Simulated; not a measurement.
# CH4, a composed functional: a self-consistent calculation at fixed positions

Program: an electronic-structure code (development build), plane waves with its own PAW datasets. The system is an isolated atom, molecule or cluster in a periodic box.

## Input

Lengths are in Å, energies in eV and positions fractional. Keys for the starting density, mixing and convergence are left out.

```yaml
crystal:
  lattice:
    - [13.363093, 0.0, 0.0]
    - [0.0, 13.246123, 0.0]
    - [0.0, 0.0, 13.148585]
  atoms:
    - { symbol: C, position: [0.498046088, 0.481905206, 0.487882805] }
    - { symbol: H, position: [0.564216847, 0.457868794, 0.449973362] }
    - { symbol: H, position: [0.505931758, 0.560368636, 0.507883714] }
    - { symbol: H, position: [0.492454768, 0.439631364, 0.557107401] }
    - { symbol: H, position: [0.435783153, 0.471887332, 0.442892599] }
kpoints:
  mp_grid: { grid: [1, 1, 1], shift: [0.0, 0.0, 0.0] }
magnetization:
  spin_polarized: false
scf:
  occupations: { method: fermi_dirac }
  lower_state_search: "off"
hamiltonian:
  pseudopotentials: { kind: paw }
  xc: { exchange: r2scan, correlation: pbesol }
basis:
  ecutwfc: 500
```

## Result

- Free energy: -318.4422 eV per cell, -63.6884 eV per atom (its zero depends on the PAW datasets)
- Energy extrapolated to zero smearing: -318.4422 eV per cell
- Valence electrons: 8
- k-points at the start of the run: 1
- Spin: not polarised

Electrons near each atom are the smooth valence density's integral over a sphere (radii in Å: C 1.06, H 0.66). The spheres may overlap, only waves up to 11 Å⁻¹ are summed, and the values aren't ionic charges.

| Atom | Electrons |
|---|---|
| C 1 | 4.75 |
| H 2 | 0.91 |
| H 3 | 0.90 |
| H 4 | 0.91 |
| H 5 | 0.96 |

Long-wave Fourier components of the smooth valence density, as its integral over the cell times exp(-iG·r), in electrons:

| h k l | d, Å | Re | Im |
|---|---|---|---|
| 1 0 0 | 13.363 | -7.66 | -0.06 |
| 0 1 0 | 13.246 | -7.60 | -0.87 |
| 0 0 1 | 13.149 | -7.63 | -0.55 |
| 1 1 0 | 9.408 | 7.27 | 0.88 |
| 1 -1 0 | 9.408 | 7.28 | -0.76 |
| 1 0 1 | 9.372 | 7.30 | 0.54 |
| 1 0 -1 | 9.372 | 7.31 | -0.44 |
| 0 1 1 | 9.332 | 7.19 | 1.35 |
| 0 1 -1 | 9.332 | 7.31 | 0.26 |
| 1 1 1 | 7.651 | -6.88 | -1.31 |
| 1 1 -1 | 7.651 | -6.99 | -0.31 |
| 1 -1 1 | 7.651 | -6.99 | 0.23 |
| 1 -1 -1 | 7.651 | -6.90 | 1.18 |
| 2 0 0 | 6.681 | 6.73 | 0.11 |

This state isn't known to be the ground state.
